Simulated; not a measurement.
# Pb6Au2, PBE: a self-consistent calculation at fixed positions

Program: an electronic-structure code (development build), plane waves with its own PAW datasets. The cell is a known structure type with other elements put in, then strained and with its atoms displaced. It was generated, and needn't be a real material.

## Input

Lengths are in Å, energies in eV and positions fractional. Keys for the starting density, mixing and convergence are left out.

```yaml
crystal:
  lattice:
    - [4.570154, -0.013634, -0.009113]
    - [-0.013634, 4.553405, 0.010517]
    - [-0.019524, 0.02253, 9.702516]
  atoms:
    - { symbol: Pb, position: [0.243415, 0.235231, 0.826035] }
    - { symbol: Pb, position: [0.793688, 0.745292, 0.180605] }
    - { symbol: Pb, position: [0.742934, 0.772178, 0.786426] }
    - { symbol: Pb, position: [0.245899, 0.261598, 0.213137] }
    - { symbol: Pb, position: [0.781199, 0.289183, 0.477431] }
    - { symbol: Pb, position: [0.254379, 0.769481, 0.486087] }
    - { symbol: Au, position: [0.683078, 0.23046, 0.983326] }
    - { symbol: Au, position: [0.220033, 0.730728, 0.010051] }
kpoints:
  mp_grid: { grid: [4, 4, 2], shift: [0.5, 0.0, 0.0] }
magnetization:
  spin_polarized: false
scf:
  occupations: { method: fermi_dirac }
  lower_state_search: "off"
hamiltonian:
  pseudopotentials: { kind: paw }
  xc: pbe
basis:
  ecutwfc: 420
```

## Result

- Free energy: -97735.0930 eV per cell, -12216.8866 eV per atom (its zero depends on the PAW datasets)
- Energy extrapolated to zero smearing: -97735.0375 eV per cell
- Valence electrons: 122
- k-points at the start of the run: 16
- Spin: not polarised

Electrons near each atom are the smooth valence density's integral over a sphere (radii in Å: Pb 1.40, Au 1.40). The spheres may overlap, only waves up to 11 Å⁻¹ are summed, and the values aren't ionic charges.

| Atom | Electrons |
|---|---|
| Pb 1 | 12.21 |
| Pb 2 | 12.17 |
| Pb 3 | 12.04 |
| Pb 4 | 12.08 |
| Pb 5 | 12.00 |
| Pb 6 | 12.00 |
| Au 7 | 18.01 |
| Au 8 | 18.00 |

Long-wave Fourier components of the smooth valence density, as its integral over the cell times exp(-iG·r), in electrons:

| h k l | d, Å | Re | Im |
|---|---|---|---|
| 0 0 1 | 9.702 | 27.5 | -2.46 |
| 0 0 2 | 4.851 | 19.4 | 6.62 |
| 1 0 0 | 4.570 | 1.40 | -1.64 |
| 0 1 0 | 4.553 | 0.11 | 0.21 |
| 1 0 -1 | 4.141 | 0.04 | 2.36 |
| 0 1 1 | 4.129 | 2.17 | 2.98 |
| 1 0 1 | 4.128 | -7.09 | -5.07 |
| 0 1 -1 | 4.115 | 1.05 | -4.18 |
| 1 0 -2 | 3.333 | -3.53 | 0.90 |
| 0 1 2 | 3.328 | 9.09 | 1.76 |
| 1 0 2 | 3.320 | -2.28 | -4.39 |
| 0 1 -2 | 3.312 | -12.5 | -1.67 |
| 1 -1 0 | 3.235 | -8.71 | -6.23 |
| 0 0 3 | 3.234 | -16.9 | -2.95 |

This state isn't known to be the ground state.
